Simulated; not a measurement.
# MoSb, PBE with spin-orbit coupling: a self-consistent calculation at fixed positions

Program: an electronic-structure code (development build), plane waves with its own PAW datasets. The cell is a known structure type with other elements put in, then strained and with its atoms displaced. It was generated, and needn't be a real material.

## Input

Lengths are in Å, energies in eV and positions fractional. Keys for the starting density, mixing and convergence are left out.

```yaml
crystal:
  lattice:
    - [-0.015915, 2.761718, 2.702636]
    - [2.872196, -0.066006, 2.752727]
    - [2.854364, 2.793977, -0.048174]
  atoms:
    - { symbol: Mo, position: [0.492895, 0.5221, 0.505843], spin: 2, spin_axis: [0.71457, 0.69946, -0.01206] }
    - { symbol: Sb, position: [0.967529, 0.075988, 0.004842] }
kpoints:
  mp_grid: { grid: [6, 6, 6], shift: [0.5, 0.0, 0.5] }
magnetization:
  noncollinear: true
  spin_orbit: true
scf:
  occupations: { method: fermi_dirac, width: 0.0543 }
hamiltonian:
  pseudopotentials: { kind: paw_fr }
  xc: pbe
basis:
  ecutwfc: 420
```

## Result

- Free energy: -11442.4174 eV per cell, -5721.2087 eV per atom (its zero depends on the PAW datasets)
- Energy extrapolated to zero smearing: -11442.4047 eV per cell
- Valence electrons: 29
- k-points at the start of the run: 216
- Spin: spinor wavefunctions
- Total spin moment of the cell: about (0.5, 0.9, -1.0) μB

Electrons near each atom are the smooth valence density's integral over a sphere (radii in Å: Mo 1.40, Sb 1.40). The spheres may overlap, only waves up to 11 Å⁻¹ are summed, and the values aren't ionic charges. The spin moments are the program's own, under a smooth weight round each atom that overlaps its neighbours', so an atom can show some of a neighbour's spin and they needn't add up to the total.

| Atom | Electrons | Spin moment (x, y, z), μB |
|---|---|---|
| Mo 1 | 12.55 | 0.37, 0.68, -0.77 |
| Sb 2 | 13.31 | -0.01, -0.01, 0.01 |

Long-wave Fourier components of the smooth valence density, as its integral over the cell times exp(-iG·r), in electrons:

| h k l | d, Å | Re | Im |
|---|---|---|---|
| 0 1 0 | 3.297 | 0.10 | -3.28 |
| 0 0 1 | 3.270 | 1.12 | 0.02 |
| 1 0 0 | 3.217 | 0.93 | 1.56 |
| 1 1 1 | 3.194 | 0.75 | -1.75 |
| 0 1 1 | 2.871 | 14.7 | -5.40 |
| 1 0 1 | 2.809 | 15.4 | 1.49 |
| 1 1 0 | 2.751 | 14.8 | -2.85 |
| 1 -1 0 | 2.020 | 9.01 | 4.55 |
| 0 1 -1 | 2.001 | 9.62 | -2.97 |
| 1 1 2 | 1.996 | 9.84 | -2.65 |
| 1 2 1 | 1.986 | 8.30 | -5.24 |
| 1 0 -1 | 1.986 | 9.94 | 1.70 |
| 2 1 1 | 1.932 | 9.69 | -0.92 |
| 0 2 1 | 1.733 | -0.43 | -3.02 |

This state isn't known to be the ground state.
